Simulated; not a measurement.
# SrO4, a composed functional: a self-consistent calculation at fixed positions

Program: an electronic-structure code (development build), plane waves with its own PAW datasets. The system is an isolated atom, molecule or cluster in a periodic box.

## Input

Lengths are in Å, energies in eV and positions fractional. Keys for the starting density, mixing and convergence are left out.

```yaml
crystal:
  lattice:
    - [10.964081, 0.0, 0.0]
    - [0.0, 10.964081, 0.0]
    - [0.0, 0.0, 10.964081]
  atoms:
    - { symbol: Sr, position: [0.5, 0.5, 0.5] }
    - { symbol: O, position: [0.626887885, 0.626887885, 0.626887885] }
    - { symbol: O, position: [0.626887885, 0.373112115, 0.373112115] }
    - { symbol: O, position: [0.373112115, 0.626887885, 0.373112115] }
    - { symbol: O, position: [0.373112115, 0.373112115, 0.626887885] }
kpoints:
  mp_grid: { grid: [1, 1, 1], shift: [0.0, 0.0, 0.0] }
magnetization:
  spin_polarized: false
scf:
  occupations: { method: fermi_dirac }
  lower_state_search: "off"
hamiltonian:
  pseudopotentials: { kind: paw }
  xc: { exchange: rpbe, correlation: lyp }
basis:
  ecutwfc: 420
```

## Result

- Free energy: -5814.6085 eV per cell, -1162.9217 eV per atom (its zero depends on the PAW datasets)
- Energy extrapolated to zero smearing: -5814.0625 eV per cell
- Valence electrons: 34
- k-points at the start of the run: 1
- Spin: not polarised

Electrons near each atom are the smooth valence density's integral over a sphere (radii in Å: Sr 1.40, O 0.95). The spheres may overlap, only waves up to 11 Å⁻¹ are summed, and the values aren't ionic charges.

| Atom | Electrons |
|---|---|
| Sr 1 | 8.08 |
| O 2 | 5.18 |
| O 3 | 5.18 |
| O 4 | 5.18 |
| O 5 | 5.18 |

Long-wave Fourier components of the smooth valence density, as its integral over the cell times exp(-iG·r), in electrons:

| h k l | d, Å | Re | Im |
|---|---|---|---|
| 0 0 1 | 10.964 | -25.4 | 0.00 |
| 0 1 0 | 10.964 | -25.4 | 0.00 |
| 1 0 0 | 10.964 | -25.4 | 0.00 |
| 0 1 1 | 7.753 | 19.5 | 0.00 |
| 0 1 -1 | 7.753 | 19.5 | 0.00 |
| 1 0 1 | 7.753 | 19.5 | 0.00 |
| 1 0 -1 | 7.753 | 19.5 | 0.00 |
| 1 1 0 | 7.753 | 19.5 | 0.00 |
| 1 -1 0 | 7.753 | 19.5 | 0.00 |
| 1 1 1 | 6.330 | -15.4 | -8.40 |
| 1 1 -1 | 6.330 | -15.4 | 8.40 |
| 1 -1 1 | 6.330 | -15.4 | 8.40 |
| 1 -1 -1 | 6.330 | -15.4 | -8.40 |
| 0 0 2 | 5.482 | 6.73 | 0.00 |

This state isn't known to be the ground state.
